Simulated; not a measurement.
# Rb2Br2Mn2, PBE: a self-consistent calculation at fixed positions

Program: an electronic-structure code (development build), plane waves with its own PAW datasets. The cell is a known structure type with other elements put in, then strained and with its atoms displaced. It was generated, and needn't be a real material.

## Input

Lengths are in Å, energies in eV and positions fractional. Keys for the starting density, mixing and convergence are left out.

```yaml
crystal:
  lattice:
    - [4.752395, 0.000889, -0.002883]
    - [0.000889, 4.758354, 0.001191]
    - [-0.005058, 0.00209, 8.339175]
  atoms:
    - { symbol: Rb, position: [0.996535, 0.472058, 0.65502] }
    - { symbol: Rb, position: [0.469918, 0.956176, 0.352604] }
    - { symbol: Br, position: [0.999481, 0.491899, 0.190672] }
    - { symbol: Br, position: [0.523327, 0.993126, 0.800562] }
    - { symbol: Mn, position: [0.03201, 0.991944, 0.010779] }
    - { symbol: Mn, position: [0.497264, 0.509455, 0.006745] }
kpoints:
  mp_grid: { grid: [4, 4, 2], shift: [0.5, 0.0, 0.0] }
magnetization:
  spin_polarized: false
scf:
  occupations: { method: methfessel_paxton, width: 0.0266 }
  lower_state_search: "off"
hamiltonian:
  pseudopotentials: { kind: paw }
  xc: pbe
basis:
  ecutwfc: 420
```

## Result

- Free energy: -19893.7276 eV per cell, -3315.6213 eV per atom (its zero depends on the PAW datasets)
- Energy extrapolated to zero smearing: -19893.7269 eV per cell
- Valence electrons: 62
- k-points at the start of the run: 16
- Spin: not polarised

Electrons near each atom are the smooth valence density's integral over a sphere (radii in Å: Rb 1.40, Br 1.40, Mn 1.40). The spheres may overlap, only waves up to 11 Å⁻¹ are summed, and the values aren't ionic charges.

| Atom | Electrons |
|---|---|
| Rb 1 | 7.47 |
| Rb 2 | 7.47 |
| Br 3 | 6.03 |
| Br 4 | 6.01 |
| Mn 5 | 13.92 |
| Mn 6 | 13.92 |

Long-wave Fourier components of the smooth valence density, as its integral over the cell times exp(-iG·r), in electrons:

| h k l | d, Å | Re | Im |
|---|---|---|---|
| 0 0 1 | 8.339 | 23.6 | -1.23 |
| 0 1 0 | 4.758 | -0.08 | 2.00 |
| 1 0 0 | 4.752 | -0.15 | -3.12 |
| 0 0 2 | 4.170 | 13.6 | -2.92 |
| 0 1 1 | 4.134 | 1.39 | -0.19 |
| 0 1 -1 | 4.132 | -2.13 | 2.12 |
| 1 0 -1 | 4.131 | 1.87 | -2.68 |
| 1 0 1 | 4.127 | -1.60 | -1.17 |
| 1 1 0 | 3.363 | 6.24 | -5.02 |
| 1 -1 0 | 3.362 | 5.51 | 0.05 |
| 0 1 2 | 3.137 | -1.75 | 12.4 |
| 1 0 -2 | 3.136 | -0.84 | 9.90 |
| 0 1 -2 | 3.135 | 2.03 | -10.1 |
| 1 0 2 | 3.132 | -0.18 | -14.9 |

This state isn't known to be the ground state.
